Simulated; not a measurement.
# Bi2O4Br2Sr2, HSE06: a self-consistent calculation at fixed positions

Program: an electronic-structure code (development build), plane waves with its own PAW datasets. The cell is strained, with displaced atoms. It was generated, and needn't be a real material.

## Input

Lengths are in Å, energies in eV and positions fractional. Keys for the starting density, mixing and convergence are left out.

```yaml
crystal:
  lattice:
    - [5.878612, -0.178789, -0.139857]
    - [3.13808, -6.489393, -0.20469]
    - [0.136908, -0.118657, -5.437746]
  atoms:
    - { symbol: Bi, position: [0.109641, 0.795857, 0.756524] }
    - { symbol: Bi, position: [0.898674, 0.176287, 0.242196] }
    - { symbol: O, position: [0.231535, 0.0076, 0.991291] }
    - { symbol: O, position: [0.749012, 0.000744, 0.512688] }
    - { symbol: O, position: [0.765071, 0.974159, 0.990927] }
    - { symbol: O, position: [0.246533, 0.001631, 0.52774] }
    - { symbol: Br, position: [0.748694, 0.527303, 0.745263] }
    - { symbol: Br, position: [0.242971, 0.476819, 0.219283] }
    - { symbol: Sr, position: [0.433036, 0.1787, 0.745471] }
    - { symbol: Sr, position: [0.619949, 0.791008, 0.258754] }
kpoints:
  mp_grid: { grid: [2, 2, 2], shift: [0, 0, 0] }
magnetization:
  spin_polarized: false
scf:
  occupations: { method: gaussian, width: 0.0115 }
hamiltonian:
  pseudopotentials: { kind: paw }
  xc: hse06
basis:
  ecutwfc: 420
```

## Result

The hybrid ran on the mesh above. Its free energy and density were then corrected to a 4×3×4 mesh, by adding the change that a PBE run showed between the two meshes.

- Free energy: -39740.3420 eV per cell, -3974.0342 eV per atom (its zero depends on the PAW datasets)
- Valence electrons: 88
- k-points at the start of the run: 8
- Spin: not polarised

Electrons near each atom are the smooth valence density's integral over a sphere (radii in Å: Bi 1.40, O 0.95, Br 1.40, Sr 1.40). The spheres may overlap, only waves up to 11 Å⁻¹ are summed, and the values aren't ionic charges.

| Atom | Electrons |
|---|---|
| Bi 1 | 12.61 |
| Bi 2 | 12.59 |
| O 3 | 5.65 |
| O 4 | 5.72 |
| O 5 | 5.72 |
| O 6 | 5.64 |
| Br 7 | 6.13 |
| Br 8 | 6.13 |
| Sr 9 | 8.33 |
| Sr 10 | 8.13 |

Long-wave Fourier components of the smooth valence density, as the integral over the cell of the density times exp(-iG·r), in electrons:

| h k l | d, Å | Re | Im |
|---|---|---|---|
| 0 1 0 | 6.387 | 26.3 | 2.02 |
| 1 1 0 | 5.455 | 6.27 | 2.06 |
| 0 0 1 | 5.430 | 1.39 | 2.23 |
| 1 0 0 | 5.213 | 7.60 | 1.53 |
| 0 1 1 | 4.222 | -9.12 | 1.65 |
| 0 1 -1 | 4.056 | 7.78 | -1.02 |
| 1 1 1 | 3.972 | -7.38 | 0.95 |
| 1 0 1 | 3.809 | 12.8 | -2.64 |
| 1 1 -1 | 3.736 | 9.12 | 0.95 |
| 1 0 -1 | 3.714 | -8.48 | 0.45 |
| 1 2 0 | 3.548 | 1.53 | -0.49 |
| 1 -1 0 | 3.352 | 0.43 | -0.11 |
| 0 2 0 | 3.193 | 5.26 | -2.85 |
| 1 2 1 | 3.059 | -31.1 | -3.35 |

This state isn't known to be the ground state.
